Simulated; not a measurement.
# Os2Ce2Pb6, r2SCAN: a self-consistent calculation at fixed positions

Program: an electronic-structure code (development build), plane waves with its own PAW datasets. The cell is a known structure type with other elements put in, at an estimated volume. It was generated, and needn't be a real material.

## Input

Lengths are in Å, energies in eV and positions fractional. Keys for the starting density, mixing and convergence are left out.

```yaml
crystal:
  lattice:
    - [4.91532348, 4.91532348, 0.0]
    - [-4.91532348, 4.91532348, 0.0]
    - [2.45766174, 2.45766174, -5.59324067]
  atoms:
    - { symbol: Os, position: [0.0, 0.0, 0.0], spin: 2.0 }
    - { symbol: Os, position: [0.5, 0.5, 0.0], spin: 2.0 }
    - { symbol: Ce, position: [0.3344, 0.0, 0.3312], spin: 1.0 }
    - { symbol: Ce, position: [0.8344, 0.5, 0.3312], spin: 1.0 }
    - { symbol: Pb, position: [0.2707, 0.5, 0.4586] }
    - { symbol: Pb, position: [0.7707, 0.0, 0.4586] }
    - { symbol: Pb, position: [0.3485, 0.25, 0.803] }
    - { symbol: Pb, position: [0.8485, 0.75, 0.803] }
    - { symbol: Pb, position: [0.3485, 0.75, 0.803] }
    - { symbol: Pb, position: [0.8485, 0.25, 0.803] }
kpoints:
  mp_grid: { grid: [3, 3, 3], shift: [0.0, 0.0, 0.5] }
magnetization:
  spin_polarized: true
scf:
  occupations: { method: gaussian, width: 0.0142 }
hamiltonian:
  pseudopotentials: { kind: paw }
  xc: r2scan
basis:
  ecutwfc: 500
```

## Result

- Free energy: -107499.4862 eV per cell, -10749.9486 eV per atom (its zero depends on the PAW datasets)
- Energy extrapolated to zero smearing: -107499.4862 eV per cell
- Valence electrons: 140
- k-points at the start of the run: 8
- Spin: collinear
- Total spin moment of the cell: about 2.3 μB

Electrons near each atom are the smooth valence density's integral over a sphere (radii in Å: Os 1.40, Ce 1.40, Pb 1.40). The spheres may overlap, only waves up to 11 Å⁻¹ are summed, and the values aren't ionic charges. The spin moments are the program's own, from other spheres that don't overlap.

| Atom | Electrons | Spin moment, μB |
|---|---|---|
| Os 1 | 14.90 | -0.01 |
| Os 2 | 14.90 | -0.01 |
| Ce 3 | 9.21 | 1.12 |
| Ce 4 | 9.21 | 1.12 |
| Pb 5 | 12.25 | 0.00 |
| Pb 6 | 12.25 | 0.00 |
| Pb 7 | 12.20 | 0.00 |
| Pb 8 | 12.20 | 0.00 |
| Pb 9 | 12.20 | 0.00 |
| Pb 10 | 12.20 | 0.00 |

Long-wave Fourier components of the smooth valence density, as its integral over the cell times exp(-iG·r), in electrons:

| h k l | d, Å | Re | Im |
|---|---|---|---|
| 0 0 1 | 5.593 | 11.4 | 22.0 |
| 1 1 0 | 4.500 | 20.1 | 7.64 |
| 1 1 1 | 4.500 | 20.1 | -7.64 |
| 1 -1 0 | 4.500 | 20.1 | 7.64 |
| 1 -1 1 | 4.500 | 20.1 | -7.64 |
| 0 2 0 | 3.476 | 14.9 | 0.00 |
| 2 0 1 | 3.476 | 14.9 | 0.00 |
| 1 1 2 | 2.971 | 21.4 | 13.9 |
| 1 1 -1 | 2.971 | 21.4 | -13.9 |
| 1 -1 2 | 2.971 | 21.4 | 13.9 |
| 1 -1 -1 | 2.971 | 21.4 | -13.9 |
| 0 2 1 | 2.952 | -10.3 | -39.3 |
| 0 2 -1 | 2.952 | -10.3 | 39.3 |
| 2 0 0 | 2.952 | -10.3 | 39.3 |

This state isn't known to be the ground state. An open f shell has many self-consistent states, and a run often ends in a higher one.
